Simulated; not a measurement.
# P6Ti8, r2SCAN: a self-consistent calculation at fixed positions

Program: an electronic-structure code (development build), plane waves with its own PAW datasets. The cell is strained, with displaced atoms. It was generated, and needn't be a real material.

## Input

Lengths are in Å, energies in eV and positions fractional. Keys for the starting density, mixing and convergence are left out.

```yaml
crystal:
  lattice:
    - [-3.722344, 3.950253, 3.709877]
    - [3.762675, -3.845211, 3.645166]
    - [3.692996, 3.815863, -3.604835]
  atoms:
    - { symbol: P, position: [0.24916, 0.629354, 0.37729] }
    - { symbol: P, position: [0.358584, 0.241138, 0.608183] }
    - { symbol: P, position: [0.750369, 0.878184, 0.13012] }
    - { symbol: P, position: [0.11836, 0.748823, 0.873044] }
    - { symbol: P, position: [0.618978, 0.370185, 0.253687] }
    - { symbol: P, position: [0.88631, 0.135904, 0.757023] }
    - { symbol: Ti, position: [0.143779, 0.147928, 0.155751] }
    - { symbol: Ti, position: [0.848121, 0.498528, 0.006275] }
    - { symbol: Ti, position: [0.490187, 0.005014, 0.356414] }
    - { symbol: Ti, position: [0.992848, 0.859333, 0.502186] }
    - { symbol: Ti, position: [0.3446, 0.493215, 0.994301] }
    - { symbol: Ti, position: [0.654442, 0.651033, 0.652744] }
    - { symbol: Ti, position: [0.001403, 0.351809, 0.499733] }
    - { symbol: Ti, position: [0.497592, 0.993473, 0.847085] }
kpoints:
  mp_grid: { grid: [4, 4, 4], shift: [0.5, 0.0, 0.5] }
magnetization:
  spin_polarized: false
scf:
  occupations: { method: fermi_dirac }
  lower_state_search: "off"
hamiltonian:
  pseudopotentials: { kind: paw }
  xc: r2scan
total_charge: 1
basis:
  ecutwfc: 500
```

## Result

- Free energy: -24620.4798 eV per cell, -1758.6057 eV per atom (its zero depends on the PAW datasets)
- Energy extrapolated to zero smearing: -24620.3423 eV per cell
- Valence electrons: 125
- k-points at the start of the run: 32
- Spin: not polarised

Electrons near each atom are the smooth valence density's integral over a sphere (radii in Å: P 1.39, Ti 1.40). The spheres may overlap, only waves up to 11 Å⁻¹ are summed, and the values aren't ionic charges.

| Atom | Electrons |
|---|---|
| P 1 | 4.82 |
| P 2 | 4.89 |
| P 3 | 4.82 |
| P 4 | 4.81 |
| P 5 | 4.80 |
| P 6 | 4.84 |
| Ti 7 | 11.02 |
| Ti 8 | 10.94 |
| Ti 9 | 10.98 |
| Ti 10 | 11.01 |
| Ti 11 | 10.93 |
| Ti 12 | 10.95 |
| Ti 13 | 11.00 |
| Ti 14 | 10.91 |

Long-wave Fourier components of the smooth valence density, as its integral over the cell times exp(-iG·r), in electrons:

| h k l | d, Å | Re | Im |
|---|---|---|---|
| 1 0 0 | 5.414 | 1.26 | -0.59 |
| 1 -1 0 | 5.399 | 1.07 | -0.06 |
| 0 0 1 | 5.356 | -0.99 | 0.02 |
| 0 1 -1 | 5.266 | 0.00 | 0.65 |
| 0 1 0 | 5.264 | 0.73 | -0.83 |
| 1 0 -1 | 5.206 | 0.46 | 0.87 |
| 1 -1 1 | 3.882 | -1.58 | 0.46 |
| 1 -1 -1 | 3.728 | 0.55 | 0.49 |
| 1 1 -1 | 3.676 | 0.73 | 0.75 |
| 2 -1 0 | 3.150 | 17.6 | -6.55 |
| 1 0 1 | 3.146 | -15.2 | -8.66 |
| 1 -2 1 | 3.103 | 13.9 | 8.70 |
| 0 1 -2 | 3.075 | -15.6 | -9.50 |
| 0 1 1 | 3.074 | -17.2 | -8.35 |

This state isn't known to be the ground state.
